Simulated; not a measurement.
# Cu2TmGe2, PBE: a self-consistent calculation at fixed positions

Program: an electronic-structure code (development build), plane waves with its own PAW datasets. The cell is strained, with displaced atoms. It was generated, and needn't be a real material.

## Input

Lengths are in Å, energies in eV and positions fractional. Keys for the starting density, mixing and convergence are left out.

```yaml
crystal:
  lattice:
    - [-0.020896, 4.104051, 0.066513]
    - [4.178028, -0.020896, -0.032765]
    - [2.120957, 1.955524, -5.049956]
  atoms:
    - { symbol: Cu, position: [0.424367, 0.329849, 0.210734] }
    - { symbol: Cu, position: [0.66958, 0.589269, 0.776992] }
    - { symbol: Tm, position: [0.016537, 0.995603, 0.990277] }
    - { symbol: Ge, position: [0.756312, 0.273906, 0.50717] }
    - { symbol: Ge, position: [0.23787, 0.796883, 0.504] }
kpoints:
  mp_grid: { grid: [5, 5, 4], shift: [0.0, 0.0, 0.0] }
magnetization:
  spin_polarized: false
scf:
  occupations: { method: fermi_dirac }
  lower_state_search: "off"
hamiltonian:
  pseudopotentials: { kind: paw }
  xc: pbe
basis:
  ecutwfc: 420
```

## Result

- Free energy: -34752.5544 eV per cell, -6950.5109 eV per atom (its zero depends on the PAW datasets)
- Energy extrapolated to zero smearing: -34752.3531 eV per cell
- Valence electrons: 89
- k-points at the start of the run: 51
- Spin: not polarised

Electrons near each atom are the smooth valence density's integral over a sphere (radii in Å: Cu 1.40, Tm 1.40, Ge 1.40). The spheres may overlap, only waves up to 11 Å⁻¹ are summed, and the values aren't ionic charges.

| Atom | Electrons |
|---|---|
| Cu 1 | 18.93 |
| Cu 2 | 18.91 |
| Tm 3 | 20.86 |
| Ge 4 | 13.02 |
| Ge 5 | 13.16 |

Long-wave Fourier components of the smooth valence density, as the integral over the cell of the density times exp(-iG·r), in electrons:

| h k l | d, Å | Re | Im |
|---|---|---|---|
| 0 0 1 | 5.064 | 2.69 | 2.32 |
| 0 1 1 | 3.884 | -9.79 | -6.00 |
| 1 0 0 | 3.847 | -3.02 | 4.87 |
| 0 1 0 | 3.840 | -1.93 | -5.40 |
| 1 0 1 | 3.759 | -9.40 | 6.00 |
| 1 -1 0 | 2.941 | 21.5 | -21.7 |
| 1 1 1 | 2.913 | 25.0 | 4.23 |
| 1 0 -1 | 2.650 | 27.4 | -7.25 |
| 0 1 2 | 2.647 | 23.9 | 4.89 |
| 0 1 -1 | 2.606 | 28.1 | 3.12 |
| 1 -1 -1 | 2.583 | 36.5 | -1.72 |
| 1 0 2 | 2.566 | 25.5 | -2.00 |
| 1 1 0 | 2.539 | 30.7 | -4.60 |
| 0 0 2 | 2.532 | 7.00 | -1.35 |

This state isn't known to be the ground state. Spin polarisation was switched off, and a magnetic state may lie much lower.
